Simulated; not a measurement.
# Ba2CaOsO6, a composed functional: a self-consistent calculation at fixed positions

Program: an electronic-structure code (development build), plane waves with its own PAW datasets. The cell is strained, with displaced atoms. It was generated, and needn't be a real material.

## Input

Lengths are in Å, energies in eV and positions fractional. Keys for the starting density, mixing and convergence are left out.

```yaml
crystal:
  lattice:
    - [-0.010752, 4.208856, 4.155612]
    - [4.227701, -0.016035, 4.160896]
    - [4.234062, 4.220501, -0.022397]
  atoms:
    - { symbol: Ba, position: [0.258909, 0.22385, 0.251827] }
    - { symbol: Ba, position: [0.748901, 0.765141, 0.726363] }
    - { symbol: Ca, position: [0.513379, 0.463559, 0.482048] }
    - { symbol: Os, position: [0.017034, 0.988418, 0.015111] }
    - { symbol: O, position: [0.78016, 0.219055, 0.226651] }
    - { symbol: O, position: [0.232939, 0.753792, 0.241273] }
    - { symbol: O, position: [0.252076, 0.781478, 0.753335] }
    - { symbol: O, position: [0.791935, 0.228652, 0.75006] }
    - { symbol: O, position: [0.201612, 0.287044, 0.760038] }
    - { symbol: O, position: [0.768127, 0.762958, 0.233895] }
kpoints:
  mp_grid: { grid: [4, 4, 4], shift: [0.0, 0.0, 0.0] }
magnetization:
  spin_polarized: false
scf:
  occupations: { method: fermi_dirac }
  lower_state_search: "off"
hamiltonian:
  pseudopotentials: { kind: paw }
  xc: { exchange: r2scan, correlation: pbesol }
basis:
  ecutwfc: 500
```

## Result

- Free energy: -28612.9567 eV per cell, -2861.2957 eV per atom (its zero depends on the PAW datasets)
- Energy extrapolated to zero smearing: -28612.8376 eV per cell
- Valence electrons: 82
- k-points at the start of the run: 36
- Spin: not polarised

Electrons near each atom are the smooth valence density's integral over a sphere (radii in Å: Ba 1.40, Ca 1.40, Os 1.40, O 0.95). The spheres may overlap, only waves up to 11 Å⁻¹ are summed, and the values aren't ionic charges.

| Atom | Electrons |
|---|---|
| Ba 1 | 7.34 |
| Ba 2 | 7.35 |
| Ca 3 | 8.90 |
| Os 4 | 15.44 |
| O 5 | 5.80 |
| O 6 | 5.77 |
| O 7 | 5.67 |
| O 8 | 5.67 |
| O 9 | 5.71 |
| O 10 | 5.69 |

Long-wave Fourier components of the smooth valence density, as its integral over the cell times exp(-iG·r), in electrons:

| h k l | d, Å | Re | Im |
|---|---|---|---|
| 0 0 1 | 4.876 | 5.74 | -1.85 |
| 0 1 0 | 4.866 | 8.60 | -0.67 |
| 1 0 0 | 4.858 | 9.47 | -0.66 |
| 1 1 1 | 4.841 | 8.65 | -3.52 |
| 0 1 1 | 4.236 | 18.1 | -0.20 |
| 1 0 1 | 4.223 | 18.1 | -1.25 |
| 1 1 0 | 4.169 | 18.0 | -0.16 |
| 1 -1 0 | 2.992 | 11.8 | 0.51 |
| 1 1 2 | 2.989 | 11.8 | 0.40 |
| 1 0 -1 | 2.978 | 12.4 | -1.99 |
| 0 1 -1 | 2.977 | 11.9 | 2.66 |
| 1 2 1 | 2.966 | 12.0 | 5.60 |
| 2 1 1 | 2.957 | 12.1 | -1.80 |
| 0 1 2 | 2.554 | 1.89 | -3.57 |

This state isn't known to be the ground state.
